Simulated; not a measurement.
# Ag5Ba2LaS6, PBE: a self-consistent calculation at fixed positions

Program: an electronic-structure code (development build), plane waves with its own PAW datasets. The cell is strained, with displaced atoms. It was generated, and needn't be a real material.

## Input

Lengths are in Å, energies in eV and positions fractional. Keys for the starting density, mixing and convergence are left out.

```yaml
crystal:
  lattice:
    - [0.036501, 4.255157, -0.052722]
    - [7.043674, -2.067553, 0.025435]
    - [0.956241, 0.147413, -11.585497]
  atoms:
    - { symbol: Ag, position: [0.036706, 0.035831, 0.746156] }
    - { symbol: Ag, position: [0.971346, 0.950505, 0.252836] }
    - { symbol: Ag, position: [0.986362, 0.988242, 0.003214] }
    - { symbol: Ba, position: [0.247544, 0.519964, 0.293867] }
    - { symbol: Ba, position: [0.750611, 0.495528, 0.706235] }
    - { symbol: La, position: [0.509919, 0.009251, 0.493274] }
    - { symbol: S, position: [0.159143, 0.325124, 0.895918] }
    - { symbol: S, position: [0.849068, 0.681594, 0.097467] }
    - { symbol: S, position: [0.129632, 0.272138, 0.546676] }
    - { symbol: S, position: [0.869404, 0.73071, 0.45103] }
    - { symbol: Ag, position: [0.363773, 0.711077, 0.96725] }
    - { symbol: Ag, position: [0.655917, 0.296143, 0.035562] }
    - { symbol: S, position: [0.415651, 0.821744, 0.74387] }
    - { symbol: S, position: [0.577209, 0.16993, 0.261614] }
kpoints:
  mp_grid: { grid: [5, 3, 2], shift: [0.5, 0.5, 0.5] }
magnetization:
  spin_polarized: false
scf:
  occupations: { method: fermi_dirac, width: 0.0881 }
  lower_state_search: "off"
hamiltonian:
  pseudopotentials: { kind: paw }
  xc: pbe
basis:
  ecutwfc: 420
```

## Result

- Free energy: -61529.1183 eV per cell, -4394.9370 eV per atom (its zero depends on the PAW datasets)
- Energy extrapolated to zero smearing: -61529.1182 eV per cell
- Valence electrons: 162
- k-points at the start of the run: 15
- Spin: not polarised

Electrons near each atom are the smooth valence density's integral over a sphere (radii in Å: Ag 1.40, Ba 1.40, La 1.40, S 1.32). The spheres may overlap, only waves up to 11 Å⁻¹ are summed, and the values aren't ionic charges.

| Atom | Electrons |
|---|---|
| Ag 1 | 17.98 |
| Ag 2 | 18.01 |
| Ag 3 | 18.08 |
| Ba 4 | 7.34 |
| Ba 5 | 7.34 |
| La 6 | 8.15 |
| S 7 | 5.26 |
| S 8 | 5.37 |
| S 9 | 5.32 |
| S 10 | 5.33 |
| Ag 11 | 17.98 |
| Ag 12 | 17.92 |
| S 13 | 5.30 |
| S 14 | 5.31 |

Long-wave Fourier components of the smooth valence density, as the integral over the cell of the density times exp(-iG·r), in electrons:

| h k l | d, Å | Re | Im |
|---|---|---|---|
| 0 0 1 | 11.583 | 36.2 | -0.97 |
| 0 1 0 | 7.037 | 33.9 | 3.42 |
| 0 1 1 | 6.246 | 3.23 | 1.57 |
| 0 1 -1 | 5.806 | -1.56 | 2.65 |
| 0 0 2 | 5.791 | 10.9 | -0.15 |
| 0 1 2 | 4.664 | -21.3 | -0.37 |
| 0 1 -2 | 4.302 | -1.79 | -0.62 |
| 1 0 0 | 4.089 | 23.2 | 1.79 |
| 1 -1 0 | 4.055 | 22.2 | -1.10 |
| 1 0 1 | 3.914 | 11.4 | 1.51 |
| 0 0 3 | 3.861 | 35.7 | -2.57 |
| 1 -1 -1 | 3.828 | 8.20 | -0.14 |
| 1 -1 1 | 3.827 | -5.72 | 1.79 |
| 1 0 -1 | 3.800 | -9.39 | 2.28 |

This state isn't known to be the ground state.
